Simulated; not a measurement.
# CaO, a composed functional: a self-consistent calculation at fixed positions

Program: an electronic-structure code (development build), plane waves with its own PAW datasets. The cell matches entry 9006734 of the Crystallography Open Database, at 0.973 times its volume per atom.

## Input

Lengths are in Å, energies in eV and positions fractional. Keys for the starting density, mixing and convergence are left out.

```yaml
crystal:
  lattice:
    - [0.0, 2.43479815, 2.43479815]
    - [2.43479815, 0.0, 2.43479815]
    - [2.43479815, 2.43479815, 0.0]
  atoms:
    - { symbol: Ca, position: [0.0, 0.0, 0.0] }
    - { symbol: O, position: [0.5, 0.5, 0.5] }
kpoints:
  mp_grid: { grid: [6, 6, 6], shift: [0.0, 0.0, 0.0] }
magnetization:
  spin_polarized: false
scf:
  occupations: { method: fermi_dirac, width: 0.1379 }
  lower_state_search: "off"
hamiltonian:
  pseudopotentials: { kind: paw }
  xc: { exchange: { b88: 0.67, rpbe: 0.33 }, correlation: pbe }
basis:
  ecutwfc: 420
```

## Result

- Free energy: -2393.6712 eV per cell, -1196.8356 eV per atom (its zero depends on the PAW datasets)
- Energy extrapolated to zero smearing: -2393.6712 eV per cell
- Valence electrons: 16
- k-points at the start of the run: 16
- Spin: not polarised

Electrons near each atom are the smooth valence density's integral over a sphere (radii in Å: Ca 1.40, O 0.95). The spheres may overlap, only waves up to 11 Å⁻¹ are summed, and the values aren't ionic charges.

| Atom | Electrons |
|---|---|
| Ca 1 | 8.60 |
| O 2 | 5.65 |

Long-wave Fourier components of the smooth valence density, as its integral over the cell times exp(-iG·r), in electrons:

| h k l | d, Å | Re | Im |
|---|---|---|---|
| 0 0 1 | 2.812 | 0.97 | 0.00 |
| 0 1 0 | 2.812 | 0.97 | 0.00 |
| 1 0 0 | 2.812 | 0.97 | 0.00 |
| 1 1 1 | 2.812 | 0.97 | 0.00 |
| 0 1 1 | 2.435 | 8.53 | 0.00 |
| 1 0 1 | 2.435 | 8.53 | 0.00 |
| 1 1 0 | 2.435 | 8.53 | 0.00 |
| 0 1 -1 | 1.722 | 5.07 | 0.00 |
| 1 0 -1 | 1.722 | 5.07 | 0.00 |
| 1 1 2 | 1.722 | 5.07 | 0.00 |
| 1 2 1 | 1.722 | 5.07 | 0.00 |
| 1 -1 0 | 1.722 | 5.07 | 0.00 |
| 2 1 1 | 1.722 | 5.07 | 0.00 |
| 0 1 2 | 1.468 | 0.24 | 0.00 |

This state isn't known to be the ground state.
